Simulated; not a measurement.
# Sn2ZnAg6, a composed functional: a self-consistent calculation at fixed positions

Program: an electronic-structure code (development build), plane waves with its own PAW datasets. The cell is a known structure type with other elements put in, at an estimated volume. It was generated, and needn't be a real material.

## Input

Lengths are in Å, energies in eV and positions fractional. Keys for the starting density, mixing and convergence are left out.

```yaml
crystal:
  lattice:
    - [0.0, 5.361608, 0.0]
    - [4.935681, -2.680804, 0.0]
    - [1.281122, 0.0, -9.035525]
  atoms:
    - { symbol: Sn, position: [0.14474, 0.28948, 0.75097] }
    - { symbol: Sn, position: [0.85526, 0.71052, 0.24903] }
    - { symbol: Zn, position: [0.0, 0.0, 0.0] }
    - { symbol: Ag, position: [0.4703, 0.9406, 0.7247] }
    - { symbol: Ag, position: [0.5297, 0.0594, 0.2753] }
    - { symbol: Ag, position: [0.2926, 0.5852, 0.0705] }
    - { symbol: Ag, position: [0.7074, 0.4148, 0.9295] }
    - { symbol: Ag, position: [0.1736, 0.3472, 0.4092] }
    - { symbol: Ag, position: [0.8264, 0.6528, 0.5908] }
kpoints:
  mp_grid: { grid: [4, 4, 2], shift: [0.0, 0.5, 0.5] }
magnetization:
  spin_polarized: false
scf:
  occupations: { method: fermi_dirac }
  lower_state_search: "off"
hamiltonian:
  pseudopotentials: { kind: paw }
  xc: { exchange: r2scan, correlation: pbe }
basis:
  ecutwfc: 500
```

## Result

- Free energy: -61018.1388 eV per cell, -6779.7932 eV per atom (its zero depends on the PAW datasets)
- Energy extrapolated to zero smearing: -61018.0928 eV per cell
- Valence electrons: 154
- k-points at the start of the run: 10
- Spin: not polarised

Electrons near each atom are the smooth valence density's integral over a sphere (radii in Å: Sn 1.40, Zn 1.40, Ag 1.40). The spheres may overlap, only waves up to 11 Å⁻¹ are summed, and the values aren't ionic charges.

| Atom | Electrons |
|---|---|
| Sn 1 | 12.12 |
| Sn 2 | 12.12 |
| Zn 3 | 11.16 |
| Ag 4 | 17.82 |
| Ag 5 | 17.82 |
| Ag 6 | 17.85 |
| Ag 7 | 17.85 |
| Ag 8 | 17.79 |
| Ag 9 | 17.79 |

Long-wave Fourier components of the smooth valence density, as its integral over the cell times exp(-iG·r), in electrons:

| h k l | d, Å | Re | Im |
|---|---|---|---|
| 0 0 1 | 9.036 | 8.09 | 0.00 |
| 0 1 0 | 4.887 | -11.4 | 0.00 |
| 1 0 0 | 4.701 | -1.41 | 0.00 |
| 1 -1 0 | 4.701 | -1.41 | 0.00 |
| 0 1 1 | 4.576 | -1.40 | 0.00 |
| 0 0 2 | 4.518 | -8.29 | 0.00 |
| 1 0 1 | 4.290 | -9.92 | 0.00 |
| 1 -1 -1 | 4.290 | -9.92 | 0.00 |
| 0 1 -1 | 4.066 | -5.66 | 0.00 |
| 1 0 -1 | 4.059 | 0.90 | 0.00 |
| 1 -1 1 | 4.059 | 0.90 | 0.00 |
| 0 1 2 | 3.577 | 2.25 | 0.00 |
| 1 0 2 | 3.373 | 24.4 | 0.00 |
| 1 -1 -2 | 3.373 | 24.4 | 0.00 |

This state isn't known to be the ground state.
